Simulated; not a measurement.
# HgS3Cd, a composed functional: a self-consistent calculation at fixed positions

Program: an electronic-structure code (development build), plane waves with its own PAW datasets. The cell is a crystal's, with a point defect. It was generated, and needn't be a real material.

## Input

Lengths are in Å, energies in eV and positions fractional. Keys for the starting density, mixing and convergence are left out.

```yaml
crystal:
  lattice:
    - [0.190192, 0.063299, 4.373071]
    - [5.807455, -5.623526, 2.35475]
    - [5.803102, 5.809365, -1.850499]
  atoms:
    - { symbol: Hg, position: [0.987411, 0.992247, 0.991561] }
    - { symbol: S, position: [0.555045, 0.284281, 0.975891] }
    - { symbol: S, position: [0.178119, 0.97833, 0.706472] }
    - { symbol: S, position: [0.845737, 0.715228, 0.006162] }
    - { symbol: Cd, position: [0.776835, 0.500331, 0.500621] }
kpoints:
  mp_grid: { grid: [5, 3, 2], shift: [0.5, 0.0, 0.5] }
magnetization:
  spin_polarized: false
scf:
  occupations: { method: fermi_dirac }
  lower_state_search: "off"
hamiltonian:
  pseudopotentials: { kind: paw }
  xc: { exchange: { b88: 0.44, rpbe: 0.56 }, correlation: lyp }
basis:
  ecutwfc: 420
```

## Result

- Free energy: -24804.8367 eV per cell, -4960.9673 eV per atom (its zero depends on the PAW datasets)
- Energy extrapolated to zero smearing: -24804.5936 eV per cell
- Valence electrons: 58
- k-points at the start of the run: 15
- Spin: not polarised

Electrons near each atom are the smooth valence density's integral over a sphere (radii in Å: Hg 1.40, S 1.32, Cd 1.40). The spheres may overlap, only waves up to 11 Å⁻¹ are summed, and the values aren't ionic charges.

| Atom | Electrons |
|---|---|
| Hg 1 | 18.42 |
| S 2 | 4.86 |
| S 3 | 4.84 |
| S 4 | 4.87 |
| Cd 5 | 18.49 |

Long-wave Fourier components of the smooth valence density, as its integral over the cell times exp(-iG·r), in electrons:

| h k l | d, Å | Re | Im |
|---|---|---|---|
| 0 0 1 | 8.280 | 9.13 | 6.90 |
| 0 1 0 | 8.033 | 2.81 | 1.65 |
| 0 1 1 | 5.787 | 31.6 | 5.99 |
| 0 1 -1 | 5.744 | 31.1 | -4.63 |
| 1 1 0 | 4.201 | 13.1 | -12.2 |
| 0 0 2 | 4.140 | 35.2 | 0.35 |
| 1 0 0 | 4.113 | 18.1 | 17.9 |
| 1 1 -1 | 4.040 | 13.0 | 19.6 |
| 0 2 0 | 4.016 | 27.4 | 2.38 |
| 1 0 -1 | 3.969 | 7.46 | -10.8 |
| 0 1 2 | 3.691 | -3.72 | 0.18 |
| 0 1 -2 | 3.669 | -6.48 | 0.76 |
| 0 2 1 | 3.624 | -8.97 | 4.72 |
| 0 2 -1 | 3.603 | -6.58 | -2.37 |

This state isn't known to be the ground state.
